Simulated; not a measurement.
# Zr2Fe2Sr, r2SCAN: a self-consistent calculation at fixed positions

Program: an electronic-structure code (development build), plane waves with its own PAW datasets. The cell is a known structure type with other elements put in, at an estimated volume. It was generated, and needn't be a real material.

## Input

Lengths are in Å, energies in eV and positions fractional. Keys for the starting density, mixing and convergence are left out.

```yaml
crystal:
  lattice:
    - [0.0, 3.95153, 0.0]
    - [3.95153, 0.0, 0.0]
    - [1.975765, 1.975765, -5.279723]
  atoms:
    - { symbol: Zr, position: [0.375, 0.375, 0.25] }
    - { symbol: Zr, position: [0.625, 0.625, 0.75] }
    - { symbol: Fe, position: [0.75, 0.25, 0.5] }
    - { symbol: Fe, position: [0.25, 0.75, 0.5] }
    - { symbol: Sr, position: [0.0, 0.0, 0.0] }
kpoints:
  mp_grid: { grid: [5, 5, 4], shift: [0.5, 0.5, 0.5] }
magnetization:
  spin_polarized: false
scf:
  occupations: { method: fermi_dirac, width: 0.057 }
  lower_state_search: "off"
hamiltonian:
  pseudopotentials: { kind: paw }
  xc: r2scan
basis:
  ecutwfc: 500
```

## Result

- Free energy: -20911.5035 eV per cell, -4182.3007 eV per atom (its zero depends on the PAW datasets)
- Energy extrapolated to zero smearing: -20911.4842 eV per cell
- Valence electrons: 66
- k-points at the start of the run: 30
- Spin: not polarised

Electrons near each atom are the smooth valence density's integral over a sphere (radii in Å: Zr 1.40, Fe 1.40, Sr 1.40). The spheres may overlap, only waves up to 11 Å⁻¹ are summed, and the values aren't ionic charges.

| Atom | Electrons |
|---|---|
| Zr 1 | 10.80 |
| Zr 2 | 10.80 |
| Fe 3 | 16.38 |
| Fe 4 | 16.38 |
| Sr 5 | 8.36 |

Long-wave Fourier components of the smooth valence density, as its integral over the cell times exp(-iG·r), in electrons:

| h k l | d, Å | Re | Im |
|---|---|---|---|
| 0 0 1 | 5.280 | -21.2 | 0.00 |
| 0 1 0 | 3.701 | -4.63 | 0.00 |
| 0 1 1 | 3.701 | -4.63 | 0.00 |
| 1 0 0 | 3.701 | -4.63 | 0.00 |
| 1 0 1 | 3.701 | -4.63 | 0.00 |
| 1 1 1 | 2.794 | -6.91 | 0.00 |
| 1 -1 0 | 2.794 | -6.92 | 0.00 |
| 0 0 2 | 2.640 | 14.9 | 0.00 |
| 0 1 2 | 2.628 | 11.0 | 0.00 |
| 0 1 -1 | 2.628 | 11.0 | 0.00 |
| 1 0 2 | 2.628 | 11.0 | 0.00 |
| 1 0 -1 | 2.628 | 11.0 | 0.00 |
| 1 1 0 | 2.470 | 23.6 | 0.00 |
| 1 1 2 | 2.470 | 23.6 | 0.00 |

This state isn't known to be the ground state.
